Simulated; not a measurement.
# Be4Cu4, PBE: a self-consistent calculation at fixed positions

Program: an electronic-structure code (development build), plane waves with its own PAW datasets. The cell is a crystal's, with a point defect. It was generated, and needn't be a real material.

## Input

Lengths are in Å, energies in eV and positions fractional. Keys for the starting density, mixing and convergence are left out.

```yaml
crystal:
  lattice:
    - [2.714619, 2.716234, -2.707115]
    - [-2.730745, 2.721582, 2.696337]
    - [2.711443, -0.013452, 2.690487]
  atoms:
    - { symbol: Be, position: [0.014764, 0.001159, 0.002773] }
    - { symbol: Be, position: [0.502609, 0.499223, 0.995146] }
    - { symbol: Be, position: [0.75324, 0.251734, 0.498927] }
    - { symbol: Cu, position: [0.254487, 0.723183, 0.495519] }
    - { symbol: Cu, position: [0.239946, 0.247409, 0.509566] }
    - { symbol: Cu, position: [0.752161, 0.728892, 0.494508] }
    - { symbol: Cu, position: [0.497649, 0.001764, 0.992515] }
    - { symbol: Be, position: [0.988082, 0.492074, 0.006883] }
kpoints:
  mp_grid: { grid: [4, 4, 5], shift: [0.5, 0.5, 0.0] }
magnetization:
  spin_polarized: false
scf:
  occupations: { method: fermi_dirac }
  lower_state_search: "off"
hamiltonian:
  pseudopotentials: { kind: paw }
  xc: pbe
basis:
  ecutwfc: 420
```

## Result

- Free energy: -26871.6078 eV per cell, -3358.9510 eV per atom (its zero depends on the PAW datasets)
- Energy extrapolated to zero smearing: -26871.5623 eV per cell
- Valence electrons: 84
- k-points at the start of the run: 40
- Spin: not polarised

Electrons near each atom are the smooth valence density's integral over a sphere (radii in Å: Be 1.31, Cu 1.40). The spheres may overlap, only waves up to 11 Å⁻¹ are summed, and the values aren't ionic charges.

| Atom | Electrons |
|---|---|
| Be 1 | 2.07 |
| Be 2 | 2.13 |
| Be 3 | 2.12 |
| Cu 4 | 19.15 |
| Cu 5 | 19.07 |
| Cu 6 | 19.00 |
| Cu 7 | 18.96 |
| Be 8 | 2.04 |

Long-wave Fourier components of the smooth valence density, as the integral over the cell of the density times exp(-iG·r), in electrons:

| h k l | d, Å | Re | Im |
|---|---|---|---|
| 0 1 0 | 4.439 | 10.7 | 14.9 |
| 1 0 0 | 4.433 | -14.7 | -15.7 |
| 1 -1 0 | 3.836 | 0.11 | 1.00 |
| 0 0 1 | 3.820 | -30.0 | 0.67 |
| 0 1 -1 | 2.910 | 16.1 | -14.5 |
| 1 0 -1 | 2.896 | -15.5 | 14.2 |
| 1 0 1 | 2.892 | -13.5 | 12.8 |
| 0 1 1 | 2.881 | 19.6 | -12.8 |
| 1 1 0 | 2.719 | -26.8 | -1.00 |
| 1 -1 1 | 2.717 | -26.9 | -1.65 |
| 1 -1 -1 | 2.696 | -26.8 | -1.90 |
| 1 -2 0 | 2.315 | -11.7 | 11.6 |
| 2 -1 0 | 2.313 | 18.6 | 12.5 |
| 1 1 -1 | 2.222 | -0.08 | 1.86 |

This state isn't known to be the ground state.
